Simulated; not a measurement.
# CsP3Zn4, PBE: a self-consistent calculation at fixed positions

Program: an electronic-structure code (development build), plane waves with its own PAW datasets. The cell is strained, with displaced atoms. It was generated, and needn't be a real material.

## Input

Lengths are in Å, energies in eV and positions fractional. Keys for the starting density, mixing and convergence are left out.

```yaml
crystal:
  lattice:
    - [4.062162, -0.045034, -0.111654]
    - [-0.045034, 4.216042, -0.035429]
    - [-0.282397, -0.089607, 10.435117]
  atoms:
    - { symbol: Cs, position: [0.029574, 0.975107, 0.491421] }
    - { symbol: P, position: [0.470322, 0.522728, 0.260719] }
    - { symbol: P, position: [0.50657, 0.528121, 0.718334] }
    - { symbol: P, position: [0.93091, 0.978339, 0.981953] }
    - { symbol: Zn, position: [0.018594, 0.515041, 0.159494] }
    - { symbol: Zn, position: [0.51011, 0.998201, 0.149695] }
    - { symbol: Zn, position: [0.971838, 0.465525, 0.843991] }
    - { symbol: Zn, position: [0.506663, 0.985951, 0.841177] }
kpoints:
  mp_grid: { grid: [5, 4, 2], shift: [0.5, 0.5, 0.0] }
magnetization:
  spin_polarized: false
scf:
  occupations: { method: fermi_dirac, width: 0.0751 }
  lower_state_search: "off"
hamiltonian:
  pseudopotentials: { kind: paw }
  xc: pbe
basis:
  ecutwfc: 420
```

## Result

- Free energy: -21215.4753 eV per cell, -2651.9344 eV per atom (its zero depends on the PAW datasets)
- Energy extrapolated to zero smearing: -21215.4752 eV per cell
- Valence electrons: 72
- k-points at the start of the run: 20
- Spin: not polarised

Electrons near each atom are the smooth valence density's integral over a sphere (radii in Å: Cs 1.40, P 1.39, Zn 1.40). The spheres may overlap, only waves up to 11 Å⁻¹ are summed, and the values aren't ionic charges.

| Atom | Electrons |
|---|---|
| Cs 1 | 6.69 |
| P 2 | 4.81 |
| P 3 | 4.58 |
| P 4 | 4.64 |
| Zn 5 | 11.45 |
| Zn 6 | 11.29 |
| Zn 7 | 11.37 |
| Zn 8 | 11.49 |

Long-wave Fourier components of the smooth valence density, as its integral over the cell times exp(-iG·r), in electrons:

| h k l | d, Å | Re | Im |
|---|---|---|---|
| 0 0 1 | 10.422 | 21.0 | 0.30 |
| 0 0 2 | 5.211 | -13.3 | 0.28 |
| 0 1 0 | 4.215 | 1.93 | 1.98 |
| 1 0 0 | 4.057 | 1.14 | 1.51 |
| 0 1 -1 | 3.932 | -2.21 | -1.26 |
| 0 1 1 | 3.883 | 1.30 | 0.06 |
| 1 0 -1 | 3.853 | 1.41 | 3.37 |
| 1 0 1 | 3.712 | -4.44 | 2.38 |
| 0 0 3 | 3.474 | -35.0 | -0.39 |
| 0 1 -2 | 3.306 | 8.60 | -0.84 |
| 1 0 -2 | 3.290 | 11.1 | -1.71 |
| 0 1 2 | 3.249 | 12.0 | 1.13 |
| 1 0 2 | 3.119 | 5.73 | 1.72 |
| 1 -1 0 | 2.956 | -25.4 | 2.68 |

This state isn't known to be the ground state.
